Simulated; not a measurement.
# LaBi, PBE: a self-consistent calculation at fixed positions

Program: an electronic-structure code (development build), plane waves with its own PAW datasets. The cell matches entry 9008657 of the Crystallography Open Database, at 0.989 times its volume per atom.

## Input

Lengths are in Å, energies in eV and positions fractional. Keys for the starting density, mixing and convergence are left out.

```yaml
crystal:
  lattice:
    - [0.0, 3.270426, 3.270426]
    - [3.270426, 0.0, 3.270426]
    - [3.270426, 3.270426, 0.0]
  atoms:
    - { symbol: La, position: [0.0, 0.0, 0.0] }
    - { symbol: Bi, position: [0.5, 0.5, 0.5] }
kpoints:
  mp_grid: { grid: [5, 5, 5], shift: [0.0, 0.0, 0.0] }
magnetization:
  spin_polarized: false
scf:
  occupations: { method: fermi_dirac }
  lower_state_search: "off"
hamiltonian:
  pseudopotentials: { kind: paw }
  xc: pbe
basis:
  ecutwfc: 420
```

## Result

- Free energy: -18648.7342 eV per cell, -9324.3671 eV per atom (its zero depends on the PAW datasets)
- Energy extrapolated to zero smearing: -18648.7255 eV per cell
- Valence electrons: 26
- k-points at the start of the run: 10
- Spin: not polarised

Electrons near each atom are the smooth valence density's integral over a sphere (radii in Å: La 1.40, Bi 1.40). The spheres may overlap, only waves up to 11 Å⁻¹ are summed, and the values aren't ionic charges.

| Atom | Electrons |
|---|---|
| La 1 | 8.18 |
| Bi 2 | 13.07 |

Long-wave Fourier components of the smooth valence density, as its integral over the cell times exp(-iG·r), in electrons:

| h k l | d, Å | Re | Im |
|---|---|---|---|
| 0 1 0 | 3.776 | -4.34 | 0.00 |
| 1 0 0 | 3.776 | -4.34 | 0.00 |
| 0 0 1 | 3.776 | -4.34 | 0.00 |
| 1 1 1 | 3.776 | -4.34 | 0.00 |
| 0 1 1 | 3.270 | 13.2 | 0.00 |
| 1 0 1 | 3.270 | 13.2 | 0.00 |
| 1 1 0 | 3.270 | 13.2 | 0.00 |
| 1 1 2 | 2.312 | 7.84 | 0.00 |
| 1 2 1 | 2.312 | 7.84 | 0.00 |
| 1 -1 0 | 2.312 | 7.84 | 0.00 |
| 2 1 1 | 2.312 | 7.84 | 0.00 |
| 0 1 -1 | 2.312 | 7.84 | 0.00 |
| 1 0 -1 | 2.312 | 7.84 | 0.00 |
| 0 1 2 | 1.972 | -2.78 | 0.00 |

This state isn't known to be the ground state.
